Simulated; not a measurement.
# SnF2N2H4, a composed functional: a self-consistent calculation at fixed positions

Program: an electronic-structure code (development build), plane waves with its own PAW datasets. The cell is strained, with displaced atoms. It was generated, and needn't be a real material.

## Input

Lengths are in Å, energies in eV and positions fractional. Keys for the starting density, mixing and convergence are left out.

```yaml
crystal:
  lattice:
    - [-0.003825, 3.266533, -0.015515]
    - [5.365937, -1.639561, -0.006607]
    - [1.38266, 0.021567, -4.876331]
  atoms:
    - { symbol: Sn, position: [0.018834, 0.9963, 0.999033] }
    - { symbol: F, position: [0.8672, 0.774547, 0.733752] }
    - { symbol: F, position: [0.109732, 0.231718, 0.24925] }
    - { symbol: "N", position: [0.608579, 0.208386, 0.753304] }
    - { symbol: "N", position: [0.404425, 0.769944, 0.223874] }
    - { symbol: H, position: [0.604413, 0.221007, 0.560866] }
    - { symbol: H, position: [0.387731, 0.780167, 0.432198] }
    - { symbol: H, position: [0.688688, 0.39436, 0.77893] }
    - { symbol: H, position: [0.310473, 0.59291, 0.234813] }
kpoints:
  mp_grid: { grid: [4, 2, 2], shift: [0, 0, 0] }
magnetization:
  spin_polarized: false
scf:
  occupations: { method: fermi_dirac, width: 0.123 }
hamiltonian:
  pseudopotentials: { kind: paw }
  xc:
    exchange: hjs_pbesol
    correlation: pbesol
    exx: { coeff: 0.191, omega: 0.257 }
basis:
  ecutwfc: 420
```

## Result

The hybrid ran on the mesh above. Its free energy and density were then corrected to a 6×4×4 mesh, by adding the change that a PBEsol run showed between the two meshes.

- Free energy: -8397.8517 eV per cell, -933.0946 eV per atom (its zero depends on the PAW datasets)
- Valence electrons: 42
- k-points at the start of the run: 12
- Spin: not polarised

Electrons near each atom are the smooth valence density's integral over a sphere (radii in Å: Sn 1.40, F 0.96, N 1.02, H 0.66). The spheres may overlap, only waves up to 11 Å⁻¹ are summed, and the values aren't ionic charges.

| Atom | Electrons |
|---|---|
| Sn 1 | 12.58 |
| F 2 | 6.73 |
| F 3 | 6.73 |
| N 4 | 5.38 |
| N 5 | 5.38 |
| H 6 | 1.06 |
| H 7 | 0.84 |
| H 8 | 0.90 |
| H 9 | 1.12 |

Long-wave Fourier components of the smooth valence density, as its integral over the cell times exp(-iG·r), in electrons:

| h k l | d, Å | Re | Im |
|---|---|---|---|
| 0 1 0 | 5.157 | 13.6 | 0.31 |
| 0 0 1 | 4.872 | 9.83 | 0.09 |
| 0 1 1 | 4.159 | 6.81 | 1.07 |
| 0 1 -1 | 3.136 | 11.0 | -0.69 |
| 1 -1 0 | 3.118 | 10.6 | 0.21 |
| 1 0 0 | 3.110 | 9.32 | -0.17 |
| 1 0 1 | 2.738 | -4.98 | -1.88 |
| 1 -1 -1 | 2.720 | -4.81 | -0.50 |
| 0 2 1 | 2.593 | 6.81 | 0.71 |
| 0 2 0 | 2.578 | -8.85 | -0.04 |
| 1 -1 1 | 2.542 | 18.0 | -0.24 |
| 1 0 -1 | 2.518 | 18.0 | -1.06 |
| 0 1 2 | 2.483 | 6.75 | 0.15 |
| 0 0 2 | 2.436 | -8.71 | -1.65 |

This state isn't known to be the ground state.
